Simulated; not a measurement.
# O, a composed functional: a self-consistent calculation at fixed positions

Program: an electronic-structure code (development build), plane waves with its own PAW datasets. The system is an isolated atom, molecule or cluster in a periodic box.

## Input

Lengths are in Å, energies in eV and positions fractional. Keys for the starting density, mixing and convergence are left out.

```yaml
crystal:
  lattice:
    - [8.547382, 0.0, 0.0]
    - [0.0, 10.644216, 0.0]
    - [0.0, 0.0, 11.990248]
  atoms:
    - { symbol: O, position: [0.515711, 0.70192, 0.665072] }
kpoints:
  mp_grid: { grid: [1, 1, 1], shift: [0.0, 0.0, 0.0] }
magnetization:
  spin_polarized: false
scf:
  occupations: { method: cold, width: 0.2582 }
  lower_state_search: "off"
hamiltonian:
  pseudopotentials: { kind: paw }
  xc: { exchange: r2scan, correlation: pbe }
basis:
  ecutwfc: 500
```

## Result

- Free energy: -560.2047 eV per cell, -560.2047 eV per atom (its zero depends on the PAW datasets)
- Energy extrapolated to zero smearing: -560.1415 eV per cell
- Valence electrons: 6
- k-points at the start of the run: 1
- Spin: not polarised

Electrons near each atom are the smooth valence density's integral over a sphere (radii in Å: O 0.95). The spheres may overlap, only waves up to 11 Å⁻¹ are summed, and the values aren't ionic charges.

| Atom | Electrons |
|---|---|
| O 1 | 5.03 |

Long-wave Fourier components of the smooth valence density, as its integral over the cell times exp(-iG·r), in electrons:

| h k l | d, Å | Re | Im |
|---|---|---|---|
| 0 0 1 | 11.990 | -2.98 | 5.04 |
| 0 1 0 | 10.644 | -1.73 | 5.56 |
| 1 0 0 | 8.547 | -5.69 | 0.56 |
| 0 1 1 | 7.960 | -3.81 | -4.21 |
| 0 1 -1 | 7.960 | 5.53 | -1.30 |
| 1 0 1 | 6.960 | 2.35 | -5.07 |
| 1 0 -1 | 6.960 | 3.30 | 4.51 |
| 1 1 0 | 6.665 | 1.12 | -5.44 |
| 1 -1 0 | 6.665 | 2.17 | 5.11 |
| 0 0 2 | 5.995 | -2.63 | -4.78 |
| 1 1 1 | 5.825 | 4.02 | 3.65 |
| 1 1 -1 | 5.825 | -5.13 | 1.76 |
| 1 -1 1 | 5.825 | -5.38 | -0.72 |
| 1 -1 -1 | 5.825 | 3.22 | -4.36 |

This state isn't known to be the ground state.
